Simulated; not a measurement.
# Li12Sb4, r2SCAN: a self-consistent calculation at fixed positions

Program: an electronic-structure code (development build), plane waves with its own PAW datasets. The cell is a slab in vacuum. It was generated, and needn't be a real material.

## Input

Lengths are in Å, energies in eV and positions fractional. Keys for the starting density, mixing and convergence are left out.

```yaml
crystal:
  lattice:
    - [4.529213, 0.0, 0.0]
    - [2.343046, -4.089741, 0.0]
    - [0.0, 0.0, 30.69326062]
  atoms:
    - { symbol: Li, position: [0.688491, 0.710268, 0.33862838] }
    - { symbol: Li, position: [0.994014, 0.068239, 0.45547464] }
    - { symbol: Li, position: [0.315364, 0.394975, 0.56919522] }
    - { symbol: Li, position: [0.645849, 0.742402, 0.68970808] }
    - { symbol: Li, position: [0.351064, 0.371937, 0.30628255] }
    - { symbol: Li, position: [0.689709, 0.721, 0.4236122] }
    - { symbol: Li, position: [0.988031, 0.062109, 0.54371358] }
    - { symbol: Li, position: [0.307429, 0.403365, 0.66021946] }
    - { symbol: Li, position: [0.054095, 0.025486, 0.36670038] }
    - { symbol: Li, position: [0.32965, 0.378206, 0.48599237] }
    - { symbol: Li, position: [0.664129, 0.741032, 0.60079799] }
    - { symbol: Li, position: [0.985903, 0.088241, 0.72306624] }
    - { symbol: Sb, position: [0.033201, 0.028155, 0.27693376] }
    - { symbol: Sb, position: [0.363431, 0.383403, 0.39597886] }
    - { symbol: Sb, position: [0.665076, 0.739045, 0.51284349] }
    - { symbol: Sb, position: [7.0e-05, 0.055904, 0.62933659] }
kpoints:
  mp_grid: { grid: [5, 5, 1], shift: [0.0, 0.5, 0.0] }
magnetization:
  spin_polarized: false
scf:
  occupations: { method: fermi_dirac }
  lower_state_search: "off"
hamiltonian:
  pseudopotentials: { kind: paw }
  xc: r2scan
efield:
  axis: 3
  dipole_correction: true
basis:
  ecutwfc: 500
```

## Result

- Free energy: -28465.4840 eV per cell, -1779.0928 eV per atom (its zero depends on the PAW datasets)
- Energy extrapolated to zero smearing: -28465.3802 eV per cell
- Valence electrons: 96
- k-points at the start of the run: 13
- Spin: not polarised

Electrons near each atom are the smooth valence density's integral over a sphere (radii in Å: Li 1.40, Sb 1.40). The spheres may overlap, only waves up to 11 Å⁻¹ are summed, and the values aren't ionic charges.

| Atom | Electrons |
|---|---|
| Li 1 | 2.52 |
| Li 2 | 2.54 |
| Li 3 | 2.55 |
| Li 4 | 2.48 |
| Li 5 | 2.73 |
| Li 6 | 2.81 |
| Li 7 | 2.85 |
| Li 8 | 2.68 |
| Li 9 | 2.82 |
| Li 10 | 2.82 |
| Li 11 | 2.82 |
| Li 12 | 2.39 |
| Sb 13 | 13.00 |
| Sb 14 | 13.25 |
| Sb 15 | 13.28 |
| Sb 16 | 13.25 |

Long-wave Fourier components of the smooth valence density, as its integral over the cell times exp(-iG·r), in electrons:

| h k l | d, Å | Re | Im |
|---|---|---|---|
| 0 0 1 | 30.693 | -63.6 | -9.71 |
| 0 0 2 | 15.347 | 5.99 | 1.71 |
| 0 0 3 | 10.231 | 16.8 | 9.89 |
| 0 0 4 | 7.673 | -3.81 | -4.11 |
| 0 0 5 | 6.139 | -5.41 | -9.49 |
| 0 0 6 | 5.115 | 0.08 | 6.23 |
| 0 0 7 | 4.385 | -3.05 | 12.9 |
| 0 1 0 | 4.090 | 12.4 | -2.35 |
| 0 1 1 | 4.054 | -6.15 | -0.04 |
| 0 1 -1 | 4.054 | 2.31 | -3.49 |
| 1 1 0 | 3.994 | 9.91 | -3.14 |
| 1 1 1 | 3.961 | 6.76 | -2.75 |
| 1 1 -1 | 3.961 | -4.86 | 3.60 |
| 0 1 2 | 3.952 | -7.80 | -2.60 |

This state isn't known to be the ground state.
